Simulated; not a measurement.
# Sb2Se4Sn, PBE: a self-consistent calculation at fixed positions

Program: an electronic-structure code (development build), plane waves with its own PAW datasets. The cell is a known structure type with other elements put in, at an estimated volume. It was generated, and needn't be a real material.

## Input

Lengths are in Å, energies in eV and positions fractional. Keys for the starting density, mixing and convergence are left out.

```yaml
crystal:
  lattice:
    - [4.108724, 0.0, 0.0]
    - [-2.054362, 3.55826, 0.0]
    - [-2.054362, 1.186087, 13.250872]
  atoms:
    - { symbol: Sb, position: [0.432, 0.568, 0.296] }
    - { symbol: Sb, position: [0.568, 0.432, 0.704] }
    - { symbol: Se, position: [0.146, 0.854, 0.438] }
    - { symbol: Se, position: [0.854, 0.146, 0.562] }
    - { symbol: Sn, position: [0.0, 0.0, 0.0] }
    - { symbol: Se, position: [0.284, 0.716, 0.852] }
    - { symbol: Se, position: [0.716, 0.284, 0.148] }
kpoints:
  mp_grid: { grid: [5, 5, 2], shift: [0.0, 0.0, 0.5] }
magnetization:
  spin_polarized: false
scf:
  occupations: { method: fermi_dirac, width: 0.0554 }
  lower_state_search: "off"
hamiltonian:
  pseudopotentials: { kind: paw }
  xc: pbe
basis:
  ecutwfc: 420
```

## Result

- Free energy: -40870.6105 eV per cell, -5838.6586 eV per atom (its zero depends on the PAW datasets)
- Energy extrapolated to zero smearing: -40870.6050 eV per cell
- Valence electrons: 108
- k-points at the start of the run: 15
- Spin: not polarised

Electrons near each atom are the smooth valence density's integral over a sphere (radii in Å: Sb 1.40, Se 1.40, Sn 1.40). The spheres may overlap, only waves up to 11 Å⁻¹ are summed, and the values aren't ionic charges.

| Atom | Electrons |
|---|---|
| Sb 1 | 12.81 |
| Sb 2 | 12.81 |
| Se 3 | 14.78 |
| Se 4 | 14.78 |
| Sn 5 | 12.00 |
| Se 6 | 14.86 |
| Se 7 | 14.86 |

Long-wave Fourier components of the smooth valence density, as the integral over the cell of the density times exp(-iG·r), in electrons:

| h k l | d, Å | Re | Im |
|---|---|---|---|
| 0 0 1 | 13.251 | -4.98 | 0.00 |
| 0 0 2 | 6.625 | 2.68 | 0.00 |
| 0 0 3 | 4.417 | -7.38 | 0.00 |
| 0 1 0 | 3.544 | 0.53 | 0.00 |
| 1 0 0 | 3.544 | 0.53 | 0.00 |
| 1 -1 -1 | 3.544 | 0.53 | 0.00 |
| 0 1 1 | 3.503 | -5.76 | 0.00 |
| 1 0 -1 | 3.503 | -5.76 | 0.00 |
| 1 -1 0 | 3.503 | -5.76 | 0.00 |
| 0 1 -1 | 3.350 | 1.41 | 0.00 |
| 1 0 1 | 3.350 | 1.41 | 0.00 |
| 1 -1 -2 | 3.350 | 1.42 | 0.00 |
| 0 0 4 | 3.313 | -2.90 | 0.00 |
| 0 1 2 | 3.248 | -4.28 | 0.00 |

This state isn't known to be the ground state.
